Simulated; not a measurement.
# BrCe3In, a composed functional: a self-consistent calculation at fixed positions

Program: an electronic-structure code (development build), plane waves with its own PAW datasets. The cell is a known structure type with other elements put in, at an estimated volume. It was generated, and needn't be a real material.

## Input

Lengths are in Å, energies in eV and positions fractional. Keys for the starting density, mixing and convergence are left out.

```yaml
crystal:
  lattice:
    - [5.482226, 0.0, 0.0]
    - [0.0, 5.482226, 0.0]
    - [0.0, 0.0, 5.482226]
  atoms:
    - { symbol: Br, position: [0.5, 0.5, 0.5] }
    - { symbol: Ce, position: [0.5, 0.5, 0.0] }
    - { symbol: Ce, position: [0.0, 0.5, 0.5] }
    - { symbol: Ce, position: [0.5, 0.0, 0.5] }
    - { symbol: In, position: [0.0, 0.0, 0.0] }
kpoints:
  mp_grid: { grid: [4, 4, 4], shift: [0.5, 0.5, 0.5] }
magnetization:
  spin_polarized: false
scf:
  occupations: { method: fermi_dirac }
  lower_state_search: "off"
hamiltonian:
  pseudopotentials: { kind: paw }
  xc: { exchange: rpbe, correlation: lyp }
basis:
  ecutwfc: 420
```

## Result

- Free energy: -28131.4458 eV per cell, -5626.2892 eV per atom (its zero depends on the PAW datasets)
- Energy extrapolated to zero smearing: -28131.1202 eV per cell
- Valence electrons: 56
- k-points at the start of the run: 4
- Spin: not polarised

Electrons near each atom are the smooth valence density's integral over a sphere (radii in Å: Br 1.40, Ce 1.40, In 1.40). The spheres may overlap, only waves up to 11 Å⁻¹ are summed, and the values aren't ionic charges.

| Atom | Electrons |
|---|---|
| Br 1 | 6.63 |
| Ce 2 | 9.41 |
| Ce 3 | 9.41 |
| Ce 4 | 9.41 |
| In 5 | 11.35 |

Long-wave Fourier components of the smooth valence density, as its integral over the cell times exp(-iG·r), in electrons:

| h k l | d, Å | Re | Im |
|---|---|---|---|
| 0 0 1 | 5.482 | -3.12 | 0.00 |
| 0 1 0 | 5.482 | -3.12 | 0.00 |
| 1 0 0 | 5.482 | -3.12 | 0.00 |
| 0 1 1 | 3.877 | 6.79 | 0.00 |
| 0 1 -1 | 3.877 | 6.79 | 0.00 |
| 1 0 1 | 3.877 | 6.79 | 0.00 |
| 1 0 -1 | 3.877 | 6.79 | 0.00 |
| 1 1 0 | 3.877 | 6.79 | 0.00 |
| 1 -1 0 | 3.877 | 6.79 | 0.00 |
| 1 1 1 | 3.165 | 19.8 | 0.00 |
| 1 1 -1 | 3.165 | 19.8 | 0.00 |
| 1 -1 1 | 3.165 | 19.8 | 0.00 |
| 1 -1 -1 | 3.165 | 19.8 | 0.00 |
| 0 0 2 | 2.741 | 20.9 | 0.00 |

This state isn't known to be the ground state.
